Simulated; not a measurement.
# V2O4, r2SCAN: a self-consistent calculation at fixed positions

Program: an electronic-structure code (development build), plane waves with its own PAW datasets. The cell is a known structure type with other elements put in, at an estimated volume. It was generated, and needn't be a real material.

## Input

Lengths are in Å, energies in eV and positions fractional. Keys for the starting density, mixing and convergence are left out.

```yaml
crystal:
  lattice:
    - [4.67081647, 0.0, 0.0]
    - [0.0, 4.67081647, 0.0]
    - [0.0, 0.0, 3.07036904]
  atoms:
    - { symbol: V, position: [0.0, 0.0, 0.0], spin: 2.0 }
    - { symbol: V, position: [0.5, 0.5, 0.5], spin: 2.0 }
    - { symbol: O, position: [0.304, 0.304, 0.0] }
    - { symbol: O, position: [0.696, 0.696, 0.0] }
    - { symbol: O, position: [0.804, 0.196, 0.5] }
    - { symbol: O, position: [0.196, 0.804, 0.5] }
kpoints:
  mp_grid: { grid: [4, 4, 6], shift: [0.0, 0.0, 0.0] }
magnetization:
  spin_polarized: true
scf:
  occupations: { method: fermi_dirac, width: 0.0219 }
hamiltonian:
  pseudopotentials: { kind: paw }
  xc: r2scan
basis:
  ecutwfc: 500
```

## Result

- Free energy: -8112.9189 eV per cell, -1352.1532 eV per atom (its zero depends on the PAW datasets)
- Energy extrapolated to zero smearing: -8112.9174 eV per cell
- Valence electrons: 50
- k-points at the start of the run: 24
- Spin: collinear
- Total spin moment of the cell: about 2.0 μB

Electrons near each atom are the smooth valence density's integral over a sphere (radii in Å: V 1.40, O 0.95). The spheres may overlap, only waves up to 11 Å⁻¹ are summed, and the values aren't ionic charges. The spin moments are the program's own, from other spheres that don't overlap.

| Atom | Electrons | Spin moment, μB |
|---|---|---|
| V 1 | 12.58 | 0.95 |
| V 2 | 12.58 | 0.95 |
| O 3 | 5.69 | -0.08 |
| O 4 | 5.69 | -0.08 |
| O 5 | 5.69 | -0.08 |
| O 6 | 5.69 | -0.08 |

Long-wave Fourier components of the smooth valence density, as its integral over the cell times exp(-iG·r), in electrons:

| h k l | d, Å | Re | Im |
|---|---|---|---|
| 1 1 0 | 3.303 | 19.3 | 0.00 |
| 1 -1 0 | 3.303 | 19.3 | 0.00 |
| 0 1 1 | 2.566 | 9.07 | 0.00 |
| 0 1 -1 | 2.566 | 9.07 | 0.00 |
| 1 0 1 | 2.566 | 9.07 | 0.00 |
| 1 0 -1 | 2.566 | 9.07 | 0.00 |
| 0 2 0 | 2.335 | 2.03 | 0.00 |
| 2 0 0 | 2.335 | 2.03 | 0.00 |
| 1 1 1 | 2.249 | -12.4 | 0.00 |
| 1 1 -1 | 2.249 | -12.4 | 0.00 |
| 1 -1 1 | 2.249 | 12.4 | 0.00 |
| 1 -1 -1 | 2.249 | 12.4 | 0.00 |
| 1 2 0 | 2.089 | 7.72 | 0.00 |
| 1 -2 0 | 2.089 | -7.72 | 0.00 |

This state isn't known to be the ground state.
